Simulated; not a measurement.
# O7Zn2V2, RPBE: a self-consistent calculation at fixed positions

Program: an electronic-structure code (development build), plane waves with its own PAW datasets. The cell is strained, with displaced atoms. It was generated, and needn't be a real material.

## Input

Lengths are in Å, energies in eV and positions fractional. Keys for the starting density, mixing and convergence are left out.

```yaml
crystal:
  lattice:
    - [3.49721943, 4.19534395, -0.01008495]
    - [3.4827889, -4.18349024, 0.05035117]
    - [1.56093845, 0.03692022, -4.69683863]
  atoms:
    - { symbol: O, position: [0.41115657, 0.40741366, 0.80585612] }
    - { symbol: O, position: [0.59824514, 0.59475633, 0.20197182] }
    - { symbol: O, position: [0.36411004, 0.05912367, 0.29016745] }
    - { symbol: O, position: [0.93442923, 0.63364348, 0.70765903] }
    - { symbol: O, position: [0.63000814, 0.92858797, 0.70707762] }
    - { symbol: O, position: [0.06744172, 0.36836764, 0.29337807] }
    - { symbol: Zn, position: [0.31515966, 0.69353684, 0.50327338] }
    - { symbol: Zn, position: [0.68779413, 0.31084925, 0.4924621] }
    - { symbol: V, position: [0.21685305, 0.21478029, 0.09293996], spin: 2.0 }
    - { symbol: V, position: [0.78974474, 0.7817481, 0.90882571], spin: 2.0 }
    - { symbol: O, position: [0.00552005, 0.99232066, 0.00287526] }
kpoints:
  mp_grid: { grid: [4, 4, 4], shift: [0.0, 0.5, 0.5] }
magnetization:
  spin_polarized: true
scf:
  occupations: { method: cold, width: 0.0161 }
hamiltonian:
  pseudopotentials: { kind: paw }
  xc: rpbe
basis:
  ecutwfc: 420
```

## Result

- Free energy: -16470.2104 eV per cell, -1497.2919 eV per atom (its zero depends on the PAW datasets)
- Energy extrapolated to zero smearing: -16470.2104 eV per cell
- Valence electrons: 92
- k-points at the start of the run: 32
- Spin: collinear, with every site's spin moment under 0.01 μB

Electrons near each atom are the smooth valence density's integral over a sphere (radii in Å: O 0.95, Zn 1.40, V 1.40). The spheres may overlap, only waves up to 11 Å⁻¹ are summed, and the values aren't ionic charges.

| Atom | Electrons |
|---|---|
| O 1 | 5.83 |
| O 2 | 5.84 |
| O 3 | 5.84 |
| O 4 | 5.88 |
| O 5 | 5.78 |
| O 6 | 5.84 |
| Zn 7 | 11.21 |
| Zn 8 | 11.18 |
| V 9 | 15.99 |
| V 10 | 16.01 |
| O 11 | 5.90 |

Long-wave Fourier components of the smooth valence density, as the integral over the cell of the density times exp(-iG·r), in electrons:

| h k l | d, Å | Re | Im |
|---|---|---|---|
| 0 1 0 | 5.205 | -3.87 | 0.93 |
| 1 0 0 | 5.199 | -4.14 | -0.14 |
| 0 0 1 | 4.705 | 0.57 | -0.56 |
| 1 -1 0 | 4.189 | 15.0 | -1.28 |
| 1 0 1 | 4.030 | -3.04 | -0.33 |
| 0 1 1 | 3.985 | -4.85 | -0.20 |
| 1 1 0 | 3.318 | -7.34 | -0.71 |
| 1 1 1 | 3.223 | -39.6 | 0.76 |
| 1 -1 1 | 3.152 | 35.3 | -0.88 |
| 0 1 -1 | 3.144 | 25.6 | 0.20 |
| 1 0 -1 | 3.120 | 25.1 | -0.28 |
| 1 -1 -1 | 3.107 | 35.5 | -1.06 |
| 0 2 0 | 2.603 | -13.1 | 0.81 |
| 2 0 0 | 2.599 | -12.2 | 0.19 |

This state isn't known to be the ground state.
